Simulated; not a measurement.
# Pd4Si2Ca4, a composed functional: a self-consistent calculation at fixed positions

Program: an electronic-structure code (development build), plane waves with its own PAW datasets. The cell is a known structure type with other elements put in, at an estimated volume. It was generated, and needn't be a real material.

## Input

Lengths are in Å, energies in eV and positions fractional. Keys for the starting density, mixing and convergence are left out.

```yaml
crystal:
  lattice:
    - [-4.993415, 0.0, 2.77355]
    - [0.0, 0.0, 5.547101]
    - [0.0, 7.640515, 2.77355]
  atoms:
    - { symbol: Pd, position: [0.82116, 0.56043, 0.25272] }
    - { symbol: Pd, position: [0.17884, 0.63431, 0.74728] }
    - { symbol: Pd, position: [0.67884, 0.63159, 0.75272] }
    - { symbol: Pd, position: [0.32116, 0.06315, 0.24728] }
    - { symbol: Si, position: [0.0, 0.3574, 0.0] }
    - { symbol: Si, position: [0.5, 0.6074, 0.5] }
    - { symbol: Ca, position: [0.83136, 0.97979, 0.40606] }
    - { symbol: Ca, position: [0.16864, 0.21721, 0.59394] }
    - { symbol: Ca, position: [0.66864, 0.06115, 0.90606] }
    - { symbol: Ca, position: [0.33136, 0.63585, 0.09394] }
kpoints:
  mp_grid: { grid: [4, 4, 3], shift: [0.0, 0.0, 0.5] }
magnetization:
  spin_polarized: false
scf:
  occupations: { method: fermi_dirac, width: 0.059 }
  lower_state_search: "off"
hamiltonian:
  pseudopotentials: { kind: paw }
  xc: { exchange: r2scan, correlation: pbe }
basis:
  ecutwfc: 500
```

## Result

- Free energy: -36513.6812 eV per cell, -3651.3681 eV per atom (its zero depends on the PAW datasets)
- Energy extrapolated to zero smearing: -36513.6680 eV per cell
- Valence electrons: 120
- k-points at the start of the run: 17
- Spin: not polarised

Electrons near each atom are the smooth valence density's integral over a sphere (radii in Å: Pd 1.40, Si 1.40, Ca 1.40). The spheres may overlap, only waves up to 11 Å⁻¹ are summed, and the values aren't ionic charges.

| Atom | Electrons |
|---|---|
| Pd 1 | 17.44 |
| Pd 2 | 17.43 |
| Pd 3 | 17.44 |
| Pd 4 | 17.43 |
| Si 5 | 3.43 |
| Si 6 | 3.43 |
| Ca 7 | 8.43 |
| Ca 8 | 8.43 |
| Ca 9 | 8.43 |
| Ca 10 | 8.43 |

Long-wave Fourier components of the smooth valence density, as its integral over the cell times exp(-iG·r), in electrons:

| h k l | d, Å | Re | Im |
|---|---|---|---|
| 0 1 0 | 4.622 | -12.7 | 18.0 |
| 0 1 1 | 4.622 | -18.0 | -12.6 |
| 1 1 0 | 4.622 | -18.0 | -12.7 |
| 1 1 1 | 4.622 | -12.6 | 18.0 |
| 1 0 1 | 4.180 | -7.59 | 0.00 |
| 1 0 -1 | 4.180 | -7.59 | 0.00 |
| 0 0 2 | 3.820 | -40.8 | 0.00 |
| 0 1 -1 | 3.512 | 7.63 | 18.7 |
| 0 1 2 | 3.512 | 18.7 | -7.63 |
| 1 1 -1 | 3.512 | 18.7 | -7.63 |
| 1 1 2 | 3.512 | 7.63 | 18.7 |
| 1 0 2 | 3.034 | -19.6 | 0.00 |
| 1 0 -2 | 3.034 | 19.6 | 0.00 |
| 1 -1 0 | 2.806 | 1.09 | -6.95 |

This state isn't known to be the ground state.
